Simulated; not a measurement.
# SnAuMg, r2SCAN with spin-orbit coupling: a self-consistent calculation at fixed positions

Program: an electronic-structure code (development build), plane waves with its own PAW datasets. The cell is strained, with displaced atoms. It was generated, and needn't be a real material.

## Input

Lengths are in Å, energies in eV and positions fractional. Keys for the starting density, mixing and convergence are left out.

```yaml
crystal:
  lattice:
    - [-0.059705, 3.169941, 3.175674]
    - [3.190132, -0.04547, 3.161438]
    - [3.179879, 3.145453, -0.035216]
  atoms:
    - { symbol: Sn, position: [0.008177, 0.01267, 0.004993] }
    - { symbol: Au, position: [0.272249, 0.266726, 0.285595] }
    - { symbol: Mg, position: [0.507202, 0.464965, 0.462714] }
kpoints:
  mp_grid: { grid: [5, 5, 5], shift: [0.0, 0.0, 0.5] }
magnetization:
  noncollinear: true
  spin_orbit: true
scf:
  occupations: { method: fermi_dirac }
hamiltonian:
  pseudopotentials: { kind: paw_fr }
  xc: r2scan
basis:
  ecutwfc: 500
```

## Result

- Free energy: -21093.8796 eV per cell, -7031.2932 eV per atom (its zero depends on the PAW datasets)
- Energy extrapolated to zero smearing: -21093.8673 eV per cell
- Valence electrons: 43
- k-points at the start of the run: 63
- Spin: spinor wavefunctions, with every site's spin moment under 0.01 μB

Electrons near each atom are the smooth valence density's integral over a sphere (radii in Å: Sn 1.40, Au 1.40, Mg 1.40). The spheres may overlap, only waves up to 11 Å⁻¹ are summed, and the values aren't ionic charges.

| Atom | Electrons |
|---|---|
| Sn 1 | 12.33 |
| Au 2 | 18.14 |
| Mg 3 | 9.27 |

Long-wave Fourier components of the smooth valence density, as its integral over the cell times exp(-iG·r), in electrons:

| h k l | d, Å | Re | Im |
|---|---|---|---|
| 1 0 0 | 3.725 | -0.06 | -13.8 |
| 0 1 0 | 3.704 | 0.56 | -16.1 |
| 0 0 1 | 3.688 | -1.02 | -15.5 |
| 1 1 1 | 3.634 | 8.50 | 7.46 |
| 0 1 1 | 3.214 | 3.34 | 6.30 |
| 1 1 0 | 3.186 | 3.66 | 3.19 |
| 1 0 1 | 3.180 | 4.13 | 5.07 |
| 1 -1 0 | 2.286 | 20.7 | -1.76 |
| 1 0 -1 | 2.280 | 20.6 | -1.12 |
| 0 1 -1 | 2.258 | 20.6 | 0.62 |
| 1 2 1 | 2.245 | 17.8 | -2.37 |
| 2 1 1 | 2.243 | 18.4 | -3.86 |
| 1 1 2 | 2.236 | 17.1 | -2.78 |
| 1 -1 -1 | 1.954 | -1.25 | 9.55 |

This state isn't known to be the ground state.
